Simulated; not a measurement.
# Se8Al4, PBEsol: a self-consistent calculation at fixed positions

Program: an electronic-structure code (development build), plane waves with its own PAW datasets. The cell is a known structure type with other elements put in, at an estimated volume. It was generated, and needn't be a real material.

## Input

Lengths are in Å, energies in eV and positions fractional. Keys for the starting density, mixing and convergence are left out.

```yaml
crystal:
  lattice:
    - [6.793417, 0.0, 0.0]
    - [-3.231486, 5.84419, 0.0]
    - [-0.216143, -2.11915, 6.463598]
  atoms:
    - { symbol: Se, position: [0.36, 0.4875, 0.2228] }
    - { symbol: Se, position: [0.64, 0.5125, 0.7772] }
    - { symbol: Al, position: [0.302, 0.3038, 0.4937] }
    - { symbol: Al, position: [0.698, 0.6962, 0.5063] }
    - { symbol: Se, position: [0.362, 0.983, 0.222] }
    - { symbol: Se, position: [0.638, 0.017, 0.778] }
    - { symbol: Se, position: [0.1221, 0.9893, 0.7089] }
    - { symbol: Se, position: [0.8779, 0.0107, 0.2911] }
    - { symbol: Se, position: [0.1221, 0.4893, 0.7089] }
    - { symbol: Se, position: [0.8779, 0.5107, 0.2911] }
    - { symbol: Al, position: [0.3027, 0.7474, 0.4943] }
    - { symbol: Al, position: [0.6973, 0.2526, 0.5057] }
kpoints:
  mp_grid: { grid: [3, 3, 3], shift: [0.5, 0.0, 0.5] }
magnetization:
  spin_polarized: false
scf:
  occupations: { method: fermi_dirac }
  lower_state_search: "off"
hamiltonian:
  pseudopotentials: { kind: paw }
  xc: pbesol
total_charge: 2
basis:
  ecutwfc: 420
```

## Result

- Free energy: -45511.2263 eV per cell, -3792.6022 eV per atom (its zero depends on the PAW datasets)
- Energy extrapolated to zero smearing: -45511.0784 eV per cell
- Valence electrons: 138
- k-points at the start of the run: 14
- Spin: not polarised

Electrons near each atom are the smooth valence density's integral over a sphere (radii in Å: Se 1.40, Al 1.40). The spheres may overlap, only waves up to 11 Å⁻¹ are summed, and the values aren't ionic charges.

| Atom | Electrons |
|---|---|
| Se 1 | 14.97 |
| Se 2 | 14.97 |
| Al 3 | 2.33 |
| Al 4 | 2.33 |
| Se 5 | 14.78 |
| Se 6 | 14.78 |
| Se 7 | 14.70 |
| Se 8 | 14.70 |
| Se 9 | 14.90 |
| Se 10 | 14.90 |
| Al 11 | 2.31 |
| Al 12 | 2.31 |

Long-wave Fourier components of the smooth valence density, as its integral over the cell times exp(-iG·r), in electrons:

| h k l | d, Å | Re | Im |
|---|---|---|---|
| 0 0 1 | 6.464 | -13.0 | 0.00 |
| 1 0 0 | 5.843 | 1.99 | 0.00 |
| 1 -1 0 | 5.743 | -0.59 | 0.00 |
| 0 1 0 | 5.553 | -1.39 | 0.00 |
| 0 1 -1 | 5.064 | 0.56 | 0.00 |
| 1 0 -1 | 4.798 | -9.19 | 0.00 |
| 1 -1 1 | 4.629 | 0.41 | 0.00 |
| 1 -1 -1 | 4.022 | -1.09 | 0.00 |
| 1 0 1 | 3.984 | -17.7 | 0.00 |
| 0 1 1 | 3.683 | 1.50 | 0.00 |
| 2 -1 0 | 3.394 | 1.79 | 0.00 |
| 1 1 -1 | 3.335 | -0.04 | 0.00 |
| 1 1 0 | 3.277 | 0.50 | 0.00 |
| 0 1 -2 | 3.271 | -0.45 | 0.00 |

This state isn't known to be the ground state.
